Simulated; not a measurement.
# ZrCo3B2, a composed functional: a self-consistent calculation at fixed positions

Program: an electronic-structure code (development build), plane waves with its own PAW datasets. The cell is strained, with displaced atoms. It was generated, and needn't be a real material.

## Input

Lengths are in Å, energies in eV and positions fractional. Keys for the starting density, mixing and convergence are left out.

```yaml
crystal:
  lattice:
    - [2.497486, 4.303578, -0.01]
    - [-2.49442, 4.301808, -0.020697]
    - [0.006694, -0.01109, 3.109513]
  atoms:
    - { symbol: Zr, position: [0.020515, 0.993857, 0.002233] }
    - { symbol: Co, position: [0.499337, 0.505783, 0.479425] }
    - { symbol: Co, position: [0.509479, 0.034937, 0.555717] }
    - { symbol: Co, position: [0.003441, 0.518579, 0.51002] }
    - { symbol: B, position: [0.410667, 0.296428, 0.971353] }
    - { symbol: B, position: [0.689187, 0.659202, 0.017712] }
kpoints:
  mp_grid: { grid: [4, 4, 6], shift: [0.0, 0.0, 0.0] }
magnetization:
  spin_polarized: false
scf:
  occupations: { method: tetrahedron }
  lower_state_search: "off"
hamiltonian:
  pseudopotentials: { kind: paw }
  xc:
    exchange: { pbe: { weight: 1.0, kappa: 1.096, mu: 0.1812 } }
    correlation: pbe
basis:
  ecutwfc: 420
```

## Result

- Free energy: -19813.9025 eV per cell, -3302.3171 eV per atom (its zero depends on the PAW datasets)
- Valence electrons: 69
- k-points at the start of the run: 52
- Spin: not polarised

Electrons near each atom are the smooth valence density's integral over a sphere (radii in Å: Zr 1.40, Co 1.39, B 1.15). The spheres may overlap, only waves up to 11 Å⁻¹ are summed, and the values aren't ionic charges.

| Atom | Electrons |
|---|---|
| Zr 1 | 9.92 |
| Co 2 | 17.42 |
| Co 3 | 17.58 |
| Co 4 | 17.18 |
| B 5 | 3.37 |
| B 6 | 2.86 |

Long-wave Fourier components of the smooth valence density, as its integral over the cell times exp(-iG·r), in electrons:

| h k l | d, Å | Re | Im |
|---|---|---|---|
| 1 0 0 | 4.319 | -8.88 | 0.26 |
| 0 1 0 | 4.317 | -8.28 | -0.89 |
| 1 1 0 | 4.303 | -7.40 | 5.15 |
| 0 0 1 | 3.109 | -28.7 | 3.62 |
| 0 1 -1 | 2.532 | 14.9 | -3.93 |
| 1 1 -1 | 2.529 | 15.6 | 1.63 |
| 1 0 1 | 2.524 | 14.0 | -2.49 |
| 1 0 -1 | 2.523 | 14.0 | 1.38 |
| 0 1 1 | 2.514 | 17.1 | 5.23 |
| 1 1 1 | 2.512 | 12.5 | -10.5 |
| 1 -1 0 | 2.496 | -5.03 | -4.12 |
| 2 1 0 | 2.488 | -5.79 | -3.55 |
| 1 2 0 | 2.486 | -3.85 | 3.10 |
| 2 0 0 | 2.160 | 33.7 | -2.24 |

This state isn't known to be the ground state.
